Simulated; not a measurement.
# O6B2Sc2, BLYP: a self-consistent calculation at fixed positions

Program: an electronic-structure code (development build), plane waves with its own PAW datasets. The cell is strained, with displaced atoms. It was generated, and needn't be a real material.

## Input

Lengths are in Å, energies in eV and positions fractional. Keys for the starting density, mixing and convergence are left out.

```yaml
crystal:
  lattice:
    - [4.612449, -0.023531, -0.012135]
    - [-2.326603, 4.052686, -0.073219]
    - [-2.326019, 1.260644, 5.165565]
  atoms:
    - { symbol: O, position: [0.964554, 0.742676, 0.749566] }
    - { symbol: O, position: [0.246645, 0.464595, 0.754031] }
    - { symbol: O, position: [0.54021, 0.043782, 0.749398] }
    - { symbol: O, position: [0.059255, 0.250827, 0.259839] }
    - { symbol: O, position: [0.746457, 0.537429, 0.251944] }
    - { symbol: O, position: [0.46583, 0.980705, 0.252959] }
    - { symbol: B, position: [0.256655, 0.75129, 0.743307] }
    - { symbol: B, position: [0.753323, 0.258693, 0.249902] }
    - { symbol: Sc, position: [0.005365, 0.007082, 0.006629] }
    - { symbol: Sc, position: [0.498803, 0.498819, 0.482396] }
kpoints:
  mp_grid: { grid: [5, 5, 4], shift: [0.5, 0.0, 0.0] }
magnetization:
  spin_polarized: false
scf:
  occupations: { method: fermi_dirac }
  lower_state_search: "off"
hamiltonian:
  pseudopotentials: { kind: paw }
  xc: blyp
basis:
  ecutwfc: 420
```

## Result

- Free energy: -8027.7704 eV per cell, -802.7770 eV per atom (its zero depends on the PAW datasets)
- Energy extrapolated to zero smearing: -8027.7704 eV per cell
- Valence electrons: 64
- k-points at the start of the run: 51
- Spin: not polarised

Electrons near each atom are the smooth valence density's integral over a sphere (radii in Å: O 0.95, B 1.15, Sc 1.40). The spheres may overlap, only waves up to 11 Å⁻¹ are summed, and the values aren't ionic charges.

| Atom | Electrons |
|---|---|
| O 1 | 5.97 |
| O 2 | 6.00 |
| O 3 | 5.97 |
| O 4 | 5.97 |
| O 5 | 6.01 |
| O 6 | 6.01 |
| B 7 | 6.08 |
| B 8 | 5.76 |
| Sc 9 | 9.95 |
| Sc 10 | 10.10 |

Long-wave Fourier components of the smooth valence density, as the integral over the cell of the density times exp(-iG·r), in electrons:

| h k l | d, Å | Re | Im |
|---|---|---|---|
| 0 0 1 | 5.183 | -0.46 | -1.19 |
| 0 1 0 | 3.946 | -0.32 | -1.10 |
| 1 -1 -1 | 3.881 | 0.72 | 2.39 |
| 1 0 0 | 3.841 | -0.25 | -0.87 |
| 1 -1 0 | 3.594 | 6.31 | -0.71 |
| 1 0 -1 | 3.583 | 6.34 | -1.12 |
| 0 1 1 | 3.529 | 5.25 | 0.12 |
| 0 1 -1 | 2.856 | 19.1 | -0.19 |
| 1 -1 -2 | 2.776 | 18.6 | -0.24 |
| 1 0 1 | 2.751 | 17.5 | 0.59 |
| 0 0 2 | 2.591 | -15.8 | 1.59 |
| 1 0 -2 | 2.481 | 0.07 | 1.48 |
| 1 -1 1 | 2.478 | -0.45 | -1.77 |
| 0 1 2 | 2.419 | 0.87 | -1.52 |

This state isn't known to be the ground state.
